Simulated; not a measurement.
# Sc2Te2, revPBE with spin-orbit coupling: a self-consistent calculation at fixed positions

Program: an electronic-structure code (development build), plane waves with its own PAW datasets. The cell is strained, with displaced atoms. It was generated, and needn't be a real material.

## Input

Lengths are in Å, energies in eV and positions fractional. Keys for the starting density, mixing and convergence are left out.

```yaml
crystal:
  lattice:
    - [4.29071, 0.005425, 0.003506]
    - [-2.140657, 3.580696, 0.087177]
    - [0.005728, 0.167783, 6.842762]
  atoms:
    - { symbol: Sc, position: [0.981131, 0.97974, 0.976267] }
    - { symbol: Sc, position: [0.012032, 0.993539, 0.486089] }
    - { symbol: Te, position: [0.350976, 0.72041, 0.223128] }
    - { symbol: Te, position: [0.64384, 0.321065, 0.74098] }
kpoints:
  mp_grid: { grid: [5, 5, 3], shift: [0.5, 0.0, 0.5] }
magnetization:
  noncollinear: true
  spin_orbit: true
scf:
  occupations: { method: fermi_dirac }
hamiltonian:
  pseudopotentials: { kind: paw_fr }
  xc: revpbe
basis:
  ecutwfc: 420
```

## Result

- Free energy: -18260.2782 eV per cell, -4565.0696 eV per atom (its zero depends on the PAW datasets)
- Energy extrapolated to zero smearing: -18260.2255 eV per cell
- Valence electrons: 54
- k-points at the start of the run: 38
- Spin: spinor wavefunctions, with every site's spin moment under 0.01 μB

Electrons near each atom are the smooth valence density's integral over a sphere (radii in Å: Sc 1.40, Te 1.40). The spheres may overlap, only waves up to 11 Å⁻¹ are summed, and the values aren't ionic charges.

| Atom | Electrons |
|---|---|
| Sc 1 | 9.56 |
| Sc 2 | 9.48 |
| Te 3 | 14.26 |
| Te 4 | 14.28 |

Long-wave Fourier components of the smooth valence density, as its integral over the cell times exp(-iG·r), in electrons:

| h k l | d, Å | Re | Im |
|---|---|---|---|
| 0 0 1 | 6.837 | 1.52 | 0.77 |
| 1 0 0 | 3.685 | 1.32 | 0.10 |
| 1 -1 0 | 3.676 | 2.32 | -2.78 |
| 0 1 0 | 3.580 | 7.76 | 2.12 |
| 0 0 2 | 3.418 | -6.89 | -1.42 |
| 1 0 1 | 3.280 | -16.9 | -0.41 |
| 1 -1 -1 | 3.271 | -17.2 | -0.29 |
| 0 1 1 | 3.238 | 18.5 | 0.67 |
| 1 0 -1 | 3.208 | 15.2 | -0.58 |
| 1 -1 1 | 3.206 | 15.1 | 5.19 |
| 0 1 -1 | 3.109 | -18.1 | 4.67 |
| 1 0 2 | 2.540 | 18.2 | 4.68 |
| 0 1 2 | 2.535 | 16.7 | 4.01 |
| 1 -1 -2 | 2.534 | 17.7 | -3.76 |

This state isn't known to be the ground state.
